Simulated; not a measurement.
# Pb2As2O8, r2SCAN: a self-consistent calculation at fixed positions

Program: an electronic-structure code (development build), plane waves with its own PAW datasets. The cell is a known structure type with other elements put in, then strained and with its atoms displaced. It was generated, and needn't be a real material.

## Input

Lengths are in Å, energies in eV and positions fractional. Keys for the starting density, mixing and convergence are left out.

```yaml
crystal:
  lattice:
    - [-0.068851, 5.665065, 0.024863]
    - [5.741515, -0.068851, -0.113851]
    - [2.962584, 2.770536, -6.306509]
  atoms:
    - { symbol: Pb, position: [0.893504, 0.623775, 0.744897] }
    - { symbol: Pb, position: [0.117409, 0.368464, 0.260832] }
    - { symbol: As, position: [0.363968, 0.128838, 0.753661] }
    - { symbol: As, position: [0.63146, 0.866902, 0.247548] }
    - { symbol: O, position: [0.137601, 0.271977, 0.92284] }
    - { symbol: O, position: [0.771819, 0.927882, 0.410259] }
    - { symbol: O, position: [0.425984, 0.802333, 0.916041] }
    - { symbol: O, position: [0.30971, 0.640443, 0.427562] }
    - { symbol: O, position: [0.850459, 0.729887, 0.092552] }
    - { symbol: O, position: [0.221719, 0.068384, 0.582164] }
    - { symbol: O, position: [0.552732, 0.211713, 0.082362] }
    - { symbol: O, position: [0.693654, 0.354203, 0.581097] }
kpoints:
  mp_grid: { grid: [4, 4, 3], shift: [0.5, 0.0, 0.5] }
magnetization:
  spin_polarized: false
scf:
  occupations: { method: fermi_dirac }
  lower_state_search: "off"
hamiltonian:
  pseudopotentials: { kind: paw }
  xc: r2scan
basis:
  ecutwfc: 500
```

## Result

- Free energy: -38108.1399 eV per cell, -3175.6783 eV per atom (its zero depends on the PAW datasets)
- Energy extrapolated to zero smearing: -38107.9848 eV per cell
- Valence electrons: 106
- k-points at the start of the run: 24
- Spin: not polarised

Electrons near each atom are the smooth valence density's integral over a sphere (radii in Å: Pb 1.40, As 1.40, O 0.95). The spheres may overlap, only waves up to 11 Å⁻¹ are summed, and the values aren't ionic charges.

| Atom | Electrons |
|---|---|
| Pb 1 | 11.60 |
| Pb 2 | 11.60 |
| As 3 | 14.56 |
| As 4 | 14.79 |
| O 5 | 5.50 |
| O 6 | 5.57 |
| O 7 | 5.50 |
| O 8 | 5.54 |
| O 9 | 5.57 |
| O 10 | 5.54 |
| O 11 | 5.44 |
| O 12 | 5.51 |

Long-wave Fourier components of the smooth valence density, as its integral over the cell times exp(-iG·r), in electrons:

| h k l | d, Å | Re | Im |
|---|---|---|---|
| 0 0 1 | 6.258 | -0.85 | -0.37 |
| 0 1 1 | 5.296 | 9.62 | -0.37 |
| 1 0 0 | 5.176 | -5.84 | -1.13 |
| 1 0 1 | 5.144 | 10.1 | 0.58 |
| 0 1 0 | 5.138 | 6.84 | -0.23 |
| 1 -1 0 | 4.079 | 2.17 | -0.14 |
| 1 1 1 | 3.983 | 0.53 | 0.85 |
| 1 -1 -1 | 3.472 | -38.1 | 1.39 |
| 0 1 2 | 3.440 | -8.89 | -0.41 |
| 1 1 2 | 3.394 | 39.8 | -0.96 |
| 1 0 -1 | 3.372 | -12.8 | -0.76 |
| 1 -1 1 | 3.365 | 38.0 | -2.84 |
| 1 0 2 | 3.346 | 8.93 | -0.65 |
| 1 1 0 | 3.327 | -37.4 | -0.67 |

This state isn't known to be the ground state.
